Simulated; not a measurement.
# N, RPBE: a self-consistent calculation at fixed positions

Program: an electronic-structure code (development build), plane waves with its own PAW datasets. The system is an isolated atom, molecule or cluster in a periodic box.

## Input

Lengths are in Å, energies in eV and positions fractional. Keys for the starting density, mixing and convergence are left out.

```yaml
crystal:
  lattice:
    - [7.783952, 0.0, 0.0]
    - [0.0, 7.783952, 0.0]
    - [0.0, 0.0, 7.783952]
  atoms:
    - { symbol: "N", position: [0.5, 0.5, 0.5], spin: 3.0 }
kpoints:
  mp_grid: { grid: [1, 1, 1], shift: [0.0, 0.0, 0.0] }
magnetization:
  spin_polarized: true
scf:
  occupations: { method: fermi_dirac }
hamiltonian:
  pseudopotentials: { kind: paw }
  xc: rpbe
basis:
  ecutwfc: 420
```

## Result

- Free energy: -380.6989 eV per cell, -380.6989 eV per atom (its zero depends on the PAW datasets)
- Energy extrapolated to zero smearing: -380.6989 eV per cell
- Valence electrons: 5
- k-points at the start of the run: 1
- Spin: collinear
- Total spin moment of the cell: about 3.0 μB

Electrons near each atom are the smooth valence density's integral over a sphere (radii in Å: N 1.02). The spheres may overlap, only waves up to 11 Å⁻¹ are summed, and the values aren't ionic charges. The spin moments are the program's own, from other spheres that don't overlap.

| Atom | Electrons | Spin moment, μB |
|---|---|---|
| N 1 | 4.04 | 3.00 |

Long-wave Fourier components of the smooth valence density, as its integral over the cell times exp(-iG·r), in electrons:

| h k l | d, Å | Re | Im |
|---|---|---|---|
| 0 0 1 | 7.784 | -4.64 | 0.00 |
| 0 1 0 | 7.784 | -4.64 | 0.00 |
| 1 0 0 | 7.784 | -4.64 | 0.00 |
| 0 1 1 | 5.504 | 4.32 | 0.00 |
| 0 1 -1 | 5.504 | 4.32 | 0.00 |
| 1 0 1 | 5.504 | 4.32 | 0.00 |
| 1 0 -1 | 5.504 | 4.32 | 0.00 |
| 1 1 0 | 5.504 | 4.32 | 0.00 |
| 1 -1 0 | 5.504 | 4.32 | 0.00 |
| 1 1 1 | 4.494 | -4.03 | 0.00 |
| 1 1 -1 | 4.494 | -4.03 | 0.00 |
| 1 -1 1 | 4.494 | -4.03 | 0.00 |
| 1 -1 -1 | 4.494 | -4.03 | 0.00 |
| 0 0 2 | 3.892 | 3.76 | 0.00 |

This state isn't known to be the ground state.
